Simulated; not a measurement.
# BaEr2CoO5, PBE: a self-consistent calculation at fixed positions

Program: an electronic-structure code (development build), plane waves with its own PAW datasets. The cell is disordered. It was generated, and needn't be a real material.

## Input

Lengths are in Å, energies in eV and positions fractional. Keys for the starting density, mixing and convergence are left out.

```yaml
crystal:
  lattice:
    - [5.342694, 2.154159, -0.642626]
    - [-0.414518, 5.59117, 0.242009]
    - [0.048786, 0.780082, 4.09376]
  atoms:
    - { symbol: Ba, position: [0.685041, 0.985029, 0.100002] }
    - { symbol: Er, position: [0.321135, 0.714048, 0.626281] }
    - { symbol: Er, position: [0.100048, 0.251846, 0.154537] }
    - { symbol: Co, position: [0.710532, 0.352944, 0.501051] }
    - { symbol: O, position: [0.437716, 0.085106, 0.558441] }
    - { symbol: O, position: [0.678697, 0.554712, 0.036075] }
    - { symbol: O, position: [0.853589, 0.570703, 0.705964] }
    - { symbol: O, position: [0.241602, 0.329564, 0.636793] }
    - { symbol: O, position: [0.925569, 0.991792, 0.610679] }
kpoints:
  mp_grid: { grid: [3, 4, 5], shift: [0.0, 0.5, 0.5] }
magnetization:
  spin_polarized: false
scf:
  occupations: { method: fermi_dirac }
  lower_state_search: "off"
hamiltonian:
  pseudopotentials: { kind: paw }
  xc: pbe
basis:
  ecutwfc: 420
```

## Result

- Free energy: -38082.8936 eV per cell, -4231.4326 eV per atom (its zero depends on the PAW datasets)
- Energy extrapolated to zero smearing: -38082.3156 eV per cell
- Valence electrons: 101
- k-points at the start of the run: 30
- Spin: not polarised

Electrons near each atom are the smooth valence density's integral over a sphere (radii in Å: Ba 1.40, Er 1.40, Co 1.39, O 0.95). The spheres may overlap, only waves up to 11 Å⁻¹ are summed, and the values aren't ionic charges.

| Atom | Electrons |
|---|---|
| Ba 1 | 7.60 |
| Er 2 | 20.13 |
| Er 3 | 20.20 |
| Co 4 | 16.97 |
| O 5 | 5.66 |
| O 6 | 5.59 |
| O 7 | 5.53 |
| O 8 | 5.61 |
| O 9 | 5.65 |

Long-wave Fourier components of the smooth valence density, as its integral over the cell times exp(-iG·r), in electrons:

| h k l | d, Å | Re | Im |
|---|---|---|---|
| 1 0 0 | 5.504 | 1.73 | -2.53 |
| 0 1 0 | 5.191 | -9.28 | -15.0 |
| 1 1 0 | 4.552 | 7.95 | -20.7 |
| 0 0 1 | 4.036 | -20.8 | 7.82 |
| 0 1 1 | 3.655 | -17.1 | -8.62 |
| 1 0 -1 | 3.429 | 6.67 | 10.9 |
| 1 -1 0 | 3.297 | -4.69 | 8.74 |
| 1 1 1 | 3.239 | -31.8 | 8.85 |
| 1 0 1 | 3.105 | 15.6 | -8.49 |
| 1 -1 -1 | 2.882 | 12.8 | 22.3 |
| 0 1 -1 | 2.861 | 23.1 | 1.82 |
| 1 1 -1 | 2.840 | -14.2 | -16.2 |
| 2 1 0 | 2.824 | -11.3 | 1.02 |
| 2 0 0 | 2.752 | -19.2 | -3.64 |

This state isn't known to be the ground state.
